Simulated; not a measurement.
# SiFe2V, PBE: a self-consistent calculation at fixed positions

Program: an electronic-structure code (development build), plane waves with its own PAW datasets. The cell is a known structure type with other elements put in, at an estimated volume, with no exact symmetry. It was generated, and needn't be a real material.

## Input

Lengths are in Å, energies in eV and positions fractional. Keys for the starting density, mixing and convergence are left out.

```yaml
crystal:
  lattice:
    - [0.045553, 2.734188, 2.807503]
    - [2.793158, 0.010314, 2.842741]
    - [2.7937, 2.769969, 0.009772]
  atoms:
    - { symbol: Si, position: [0.526353, 0.511859, 0.455987] }
    - { symbol: Fe, position: [0.291228, 0.207672, 0.267329], spin: 3.06, spin_axis: [0.75037, 0.55767, 0.35489] }
    - { symbol: Fe, position: [0.748333, 0.794014, 0.723881], spin: 3.06, spin_axis: [0.56824, -0.81849, 0.0847] }
    - { symbol: V, position: [0.98245, 0.0388, 0.960787] }
kpoints:
  mp_grid: { grid: [6, 6, 6], shift: [0.0, 0.0, 0.0] }
magnetization:
  noncollinear: true
  spin_orbit: false
scf:
  occupations: { method: fermi_dirac }
hamiltonian:
  pseudopotentials: { kind: paw }
  xc: pbe
basis:
  ecutwfc: 420
```

## Result

The moments were held by a constraint that the input above leaves out: spin_locking {"lock_directions": true}.

- Free energy: -12510.5615 eV per cell, -3127.6404 eV per atom (its zero depends on the PAW datasets)
- Energy extrapolated to zero smearing: -12510.4980 eV per cell
- Valence electrons: 49
- k-points at the start of the run: 112
- Spin: spinor wavefunctions, with every site's spin moment under 0.01 μB

Electrons near each atom are the smooth valence density's integral over a sphere (radii in Å: Si 1.40, Fe 1.40, V 1.40). The spheres may overlap, only waves up to 11 Å⁻¹ are summed, and the values aren't ionic charges.

| Atom | Electrons |
|---|---|
| Si 1 | 4.18 |
| Fe 2 | 16.66 |
| Fe 3 | 16.57 |
| V 4 | 13.02 |

Long-wave Fourier components of the smooth valence density, as the integral over the cell of the density times exp(-iG·r), in electrons:

| h k l | d, Å | Re | Im |
|---|---|---|---|
| 1 1 1 | 3.234 | 7.42 | 0.95 |
| 0 0 1 | 3.219 | 3.96 | 1.69 |
| 0 1 0 | 3.217 | 13.7 | -2.07 |
| 1 0 0 | 3.164 | 4.18 | 1.59 |
| 1 1 0 | 2.820 | -13.0 | 1.55 |
| 0 1 1 | 2.770 | -13.0 | -0.28 |
| 1 0 1 | 2.747 | -12.7 | 4.92 |
| 1 2 1 | 1.992 | 21.6 | -2.45 |
| 0 1 -1 | 1.977 | 20.1 | -3.12 |
| 1 1 2 | 1.967 | 21.4 | 0.73 |
| 1 0 -1 | 1.960 | 21.6 | -3.23 |
| 2 1 1 | 1.958 | 21.2 | -2.43 |
| 1 -1 0 | 1.934 | 19.8 | 0.12 |
| 1 2 0 | 1.703 | -1.04 | -0.98 |
